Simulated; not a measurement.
# CuGa15N16, r2SCAN +U: a self-consistent calculation at fixed positions

Program: an electronic-structure code (development build), plane waves with its own PAW datasets. The cell is a crystal's, with a point defect. It was generated, and needn't be a real material.

## Input

Lengths are in Å, energies in eV and positions fractional. Keys for the starting density, mixing and convergence are left out.

```yaml
crystal:
  lattice:
    - [-4.52841451, 4.52841451, 4.52841451]
    - [4.52841451, -4.52841451, 4.52841451]
    - [4.52841451, 4.52841451, -4.52841451]
  atoms:
    - { symbol: Cu, position: [0.0, 0.0, 0.0], spin: 0.7 }
    - { symbol: Ga, position: [0.0, 0.25, 0.75] }
    - { symbol: Ga, position: [0.0, 0.5, 0.5] }
    - { symbol: Ga, position: [0.0, 0.75, 0.25] }
    - { symbol: Ga, position: [0.25, 0.0, 0.75] }
    - { symbol: Ga, position: [0.25, 0.25, 0.5] }
    - { symbol: Ga, position: [0.25, 0.5, 0.25] }
    - { symbol: Ga, position: [0.25, 0.75, 0.0] }
    - { symbol: Ga, position: [0.5, 0.0, 0.5] }
    - { symbol: Ga, position: [0.5, 0.25, 0.25] }
    - { symbol: Ga, position: [0.5, 0.5, 0.0] }
    - { symbol: Ga, position: [0.5, 0.75, 0.75] }
    - { symbol: Ga, position: [0.75, 0.0, 0.25] }
    - { symbol: Ga, position: [0.75, 0.25, 0.0] }
    - { symbol: Ga, position: [0.75, 0.5, 0.75] }
    - { symbol: Ga, position: [0.75, 0.75, 0.5] }
    - { symbol: "N", position: [0.25, 0.25, 0.25] }
    - { symbol: "N", position: [0.25, 0.5, 0.0] }
    - { symbol: "N", position: [0.25, 0.75, 0.75] }
    - { symbol: "N", position: [0.25, 0.0, 0.5] }
    - { symbol: "N", position: [0.5, 0.25, 0.0] }
    - { symbol: "N", position: [0.5, 0.5, 0.75] }
    - { symbol: "N", position: [0.5, 0.75, 0.5] }
    - { symbol: "N", position: [0.5, 0.0, 0.25] }
    - { symbol: "N", position: [0.75, 0.25, 0.75] }
    - { symbol: "N", position: [0.75, 0.5, 0.5] }
    - { symbol: "N", position: [0.75, 0.75, 0.25] }
    - { symbol: "N", position: [0.75, 0.0, 0.0] }
    - { symbol: "N", position: [0.0, 0.25, 0.5] }
    - { symbol: "N", position: [0.0, 0.5, 0.25] }
    - { symbol: "N", position: [0.0, 0.75, 0.0] }
    - { symbol: "N", position: [0.0, 0.0, 0.75] }
  symmetry: { detect: false, time_reversal: true }
kpoints:
  mp_grid: { grid: [3, 3, 3], shift: [0.5, 0.5, 0.5] }
magnetization:
  spin_polarized: true
scf:
  occupations: { method: fermi_dirac, width: 0.016 }
hamiltonian:
  pseudopotentials: { kind: paw }
  xc: r2scan
  hubbard:
    projectors: all-electron-ortho-atomic
    sites: [{ species: Cu, l: d, u_eff: 4.38 }]
basis:
  ecutwfc: 500
total_charge: -1
```

## Result

- Free energy: -69647.7541 eV per cell, -2176.4923 eV per atom (its zero depends on the PAW datasets)
- Energy extrapolated to zero smearing: -69647.7541 eV per cell
- Valence electrons: 295
- k-points at the start of the run: 14
- Spin: collinear

Electrons near each atom are the smooth valence density's integral over a sphere (radii in Å: Cu 1.40, Ga 1.40, N 1.02). The spheres may overlap, only waves up to 11 Å⁻¹ are summed, and the values aren't ionic charges. The spin moments are the program's own, from other spheres that don't overlap.

| Atom | Electrons | Spin moment, μB |
|---|---|---|
| Cu 1 | 19.28 | 0.64 |
| Ga 2 | 12.90 | 0.00 |
| Ga 3 | 12.90 | 0.00 |
| Ga 4 | 12.90 | 0.00 |
| Ga 5 | 12.90 | 0.00 |
| Ga 6 | 12.90 | 0.00 |
| Ga 7 | 12.90 | 0.00 |
| Ga 8 | 12.90 | 0.00 |
| Ga 9 | 12.90 | 0.00 |
| Ga 10 | 12.90 | 0.00 |
| Ga 11 | 12.90 | 0.00 |
| Ga 12 | 12.90 | 0.00 |
| Ga 13 | 12.90 | 0.00 |
| Ga 14 | 12.90 | 0.00 |
| Ga 15 | 12.90 | 0.00 |
| Ga 16 | 12.90 | 0.00 |
| N 17 | 4.98 | 0.12 |
| N 18 | 5.02 | 0.00 |
| N 19 | 5.02 | 0.01 |
| N 20 | 5.02 | 0.00 |
| N 21 | 5.02 | 0.00 |
| N 22 | 5.02 | 0.01 |
| N 23 | 5.02 | 0.01 |
| N 24 | 5.02 | 0.00 |
| N 25 | 5.02 | 0.01 |
| N 26 | 5.02 | 0.01 |
| N 27 | 5.02 | 0.01 |
| N 28 | 4.99 | 0.03 |
| N 29 | 5.02 | 0.00 |
| N 30 | 5.02 | 0.00 |
| N 31 | 4.99 | 0.03 |
| N 32 | 4.99 | 0.03 |

Eigenvalues of the Hubbard occupation matrices (spin up; spin down):

- Cu 1 3d: 0.99 0.99 0.99 1.00 1.00; 0.37 0.99 0.99 1.00 1.00

Long-wave Fourier components of the smooth valence density, as its integral over the cell times exp(-iG·r), in electrons:

| h k l | d, Å | Re | Im |
|---|---|---|---|
| 0 0 1 | 6.404 | 6.10 | 0.01 |
| 0 1 0 | 6.404 | 6.10 | 0.01 |
| 0 1 -1 | 6.404 | 6.05 | 0.00 |
| 1 0 0 | 6.404 | 6.10 | 0.01 |
| 1 0 -1 | 6.404 | 6.05 | 0.00 |
| 1 -1 0 | 6.404 | 6.05 | 0.00 |
| 1 1 -1 | 4.528 | 5.87 | 0.01 |
| 1 -1 1 | 4.528 | 5.87 | 0.01 |
| 1 -1 -1 | 4.528 | 5.87 | -0.01 |
| 0 1 1 | 3.697 | 5.79 | 0.05 |
| 0 1 -2 | 3.697 | 5.74 | 0.06 |
| 0 2 -1 | 3.697 | 5.74 | -0.06 |
| 1 0 1 | 3.697 | 5.79 | 0.05 |
| 1 0 -2 | 3.697 | 5.74 | 0.06 |

This state isn't known to be the ground state.
